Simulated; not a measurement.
# MoEuS2, B3LYP: a self-consistent calculation at fixed positions

Program: an electronic-structure code (development build), plane waves with its own PAW datasets. The cell is a known structure type with other elements put in, then strained and with its atoms displaced. It was generated, and needn't be a real material.

## Input

Lengths are in Å, energies in eV and positions fractional. Keys for the starting density, mixing and convergence are left out.

```yaml
crystal:
  lattice:
    - [3.867099, -0.007798, -0.001589]
    - [-1.940303, 3.333663, 0.003708]
    - [0.00162, -2.213736, 7.035117]
  atoms:
    - { symbol: Mo, position: [0.438332, 0.974393, 0.496439], spin: 2.0 }
    - { symbol: Eu, position: [0.006346, 0.002108, 0.980996], spin: -7.0 }
    - { symbol: S, position: [0.229166, 0.430055, 0.700095] }
    - { symbol: S, position: [0.753255, 0.518196, 0.291811] }
kpoints:
  mp_grid: { grid: [6, 6, 3], shift: [0, 0, 0] }
magnetization:
  spin_polarized: true
scf:
  occupations: { method: fermi_dirac, width: 0.0235 }
hamiltonian:
  pseudopotentials: { kind: paw }
  xc: b3lyp
basis:
  ecutwfc: 420
```

## Result

- Free energy: -15565.3743 eV per cell, -3891.3436 eV per atom (its zero depends on the PAW datasets)
- Energy extrapolated to zero smearing: -15565.3743 eV per cell
- Valence electrons: 43
- k-points at the start of the run: 56
- Spin: collinear
- Total spin moment of the cell: about -5.0 μB

Electrons near each atom are the smooth valence density's integral over a sphere (radii in Å: Mo 1.40, Eu 1.40, S 1.32). The spheres may overlap, only waves up to 11 Å⁻¹ are summed, and the values aren't ionic charges. The spin moments are the program's own, from other spheres that don't overlap.

| Atom | Electrons | Spin moment, μB |
|---|---|---|
| Mo 1 | 12.35 | 1.63 |
| Eu 2 | 14.86 | -6.91 |
| S 3 | 5.47 | 0.04 |
| S 4 | 5.42 | 0.03 |

Long-wave Fourier components of the smooth valence density, as its integral over the cell times exp(-iG·r), in electrons:

| h k l | d, Å | Re | Im |
|---|---|---|---|
| 0 0 1 | 7.037 | -0.51 | 1.42 |
| 0 0 2 | 3.518 | 13.9 | 2.74 |
| 1 -1 0 | 3.309 | 3.61 | -2.33 |
| 1 0 0 | 3.297 | 3.23 | -3.60 |
| 0 1 -1 | 3.288 | 2.19 | -2.56 |
| 1 -1 1 | 3.192 | 12.3 | 3.51 |
| 1 0 -1 | 3.183 | 12.0 | 1.15 |
| 0 1 0 | 3.177 | 12.7 | 0.24 |
| 1 -1 -1 | 2.830 | 20.5 | -0.42 |
| 1 0 1 | 2.821 | 20.3 | 4.00 |
| 0 1 -2 | 2.814 | 20.6 | -0.96 |
| 1 -1 2 | 2.622 | 3.50 | -0.09 |
| 1 0 -2 | 2.619 | 3.98 | -4.62 |
| 0 1 1 | 2.617 | 4.17 | 0.10 |

This state isn't known to be the ground state.
